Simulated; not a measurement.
# CsTa3O10Ca2, r2SCAN: a self-consistent calculation at fixed positions

Program: an electronic-structure code (development build), plane waves with its own PAW datasets. The cell is strained, with displaced atoms. It was generated, and needn't be a real material.

## Input

Lengths are in Å, energies in eV and positions fractional. Keys for the starting density, mixing and convergence are left out.

```yaml
crystal:
  lattice:
    - [3.83576471, 0.01931612, -0.0484297]
    - [0.01931612, 3.86317267, -0.03863392]
    - [-0.19109056, -0.15243903, 15.04056776]
  atoms:
    - { symbol: Cs, position: [0.49332368, 0.49760381, 0.49764226] }
    - { symbol: Ta, position: [0.00428429, 0.99507416, 0.00040892] }
    - { symbol: Ta, position: [0.9957144, 0.99492516, 0.27879548] }
    - { symbol: Ta, position: [0.99758366, 0.99859148, 0.72088097] }
    - { symbol: O, position: [0.0052869, 0.49644224, 0.25659043] }
    - { symbol: O, position: [0.49894149, 0.99407381, 0.25339339] }
    - { symbol: O, position: [0.99223406, 0.49850811, 0.74623874] }
    - { symbol: O, position: [0.49826495, 0.00411533, 0.74656416] }
    - { symbol: O, position: [0.00410272, 0.00141534, 0.12437203] }
    - { symbol: O, position: [0.0048436, 0.99227183, 0.87487453] }
    - { symbol: O, position: [0.99034486, 0.99413423, 0.39088561] }
    - { symbol: O, position: [0.005635, 0.99140707, 0.60906077] }
    - { symbol: Ca, position: [0.49729102, 0.50208509, 0.14515426] }
    - { symbol: Ca, position: [0.48880656, 0.49419896, 0.85322663] }
    - { symbol: O, position: [0.00044424, 0.49626596, 0.99829901] }
    - { symbol: O, position: [0.50234365, 0.99899215, 0.99847045] }
kpoints:
  mp_grid: { grid: [5, 5, 2], shift: [0.0, 0.0, 0.5] }
magnetization:
  spin_polarized: false
scf:
  occupations: { method: gaussian, width: 0.0219 }
  lower_state_search: "off"
hamiltonian:
  pseudopotentials: { kind: paw }
  xc: r2scan
basis:
  ecutwfc: 500
```

## Result

- Free energy: -44871.4302 eV per cell, -2804.4644 eV per atom (its zero depends on the PAW datasets)
- Energy extrapolated to zero smearing: -44871.4302 eV per cell
- Valence electrons: 128
- k-points at the start of the run: 25
- Spin: not polarised

Electrons near each atom are the smooth valence density's integral over a sphere (radii in Å: Cs 1.40, Ta 1.40, O 0.95, Ca 1.40). The spheres may overlap, only waves up to 11 Å⁻¹ are summed, and the values aren't ionic charges.

| Atom | Electrons |
|---|---|
| Cs 1 | 6.69 |
| Ta 2 | 12.64 |
| Ta 3 | 12.59 |
| Ta 4 | 12.58 |
| O 5 | 5.87 |
| O 6 | 5.89 |
| O 7 | 5.87 |
| O 8 | 5.89 |
| O 9 | 5.84 |
| O 10 | 5.83 |
| O 11 | 5.89 |
| O 12 | 5.89 |
| Ca 13 | 8.37 |
| Ca 14 | 8.38 |
| O 15 | 5.90 |
| O 16 | 5.91 |

Long-wave Fourier components of the smooth valence density, as its integral over the cell times exp(-iG·r), in electrons:

| h k l | d, Å | Re | Im |
|---|---|---|---|
| 0 0 1 | 15.035 | 21.7 | 0.05 |
| 0 0 2 | 7.517 | -16.3 | 0.53 |
| 0 0 3 | 5.012 | 9.78 | -0.25 |
| 0 1 0 | 3.862 | 27.3 | 0.85 |
| 1 0 0 | 3.835 | 27.2 | -0.76 |
| 0 1 -1 | 3.759 | 0.44 | -0.15 |
| 0 0 4 | 3.759 | 23.6 | -0.06 |
| 1 0 -1 | 3.738 | 0.32 | -0.73 |
| 0 1 1 | 3.723 | 1.28 | -0.13 |
| 1 0 1 | 3.693 | 0.89 | -0.65 |
| 0 1 -2 | 3.464 | -5.04 | 0.38 |
| 1 0 -2 | 3.451 | -4.82 | -0.47 |
| 0 1 2 | 3.408 | -4.85 | -0.30 |
| 1 0 2 | 3.382 | -4.92 | -0.35 |

This state isn't known to be the ground state.
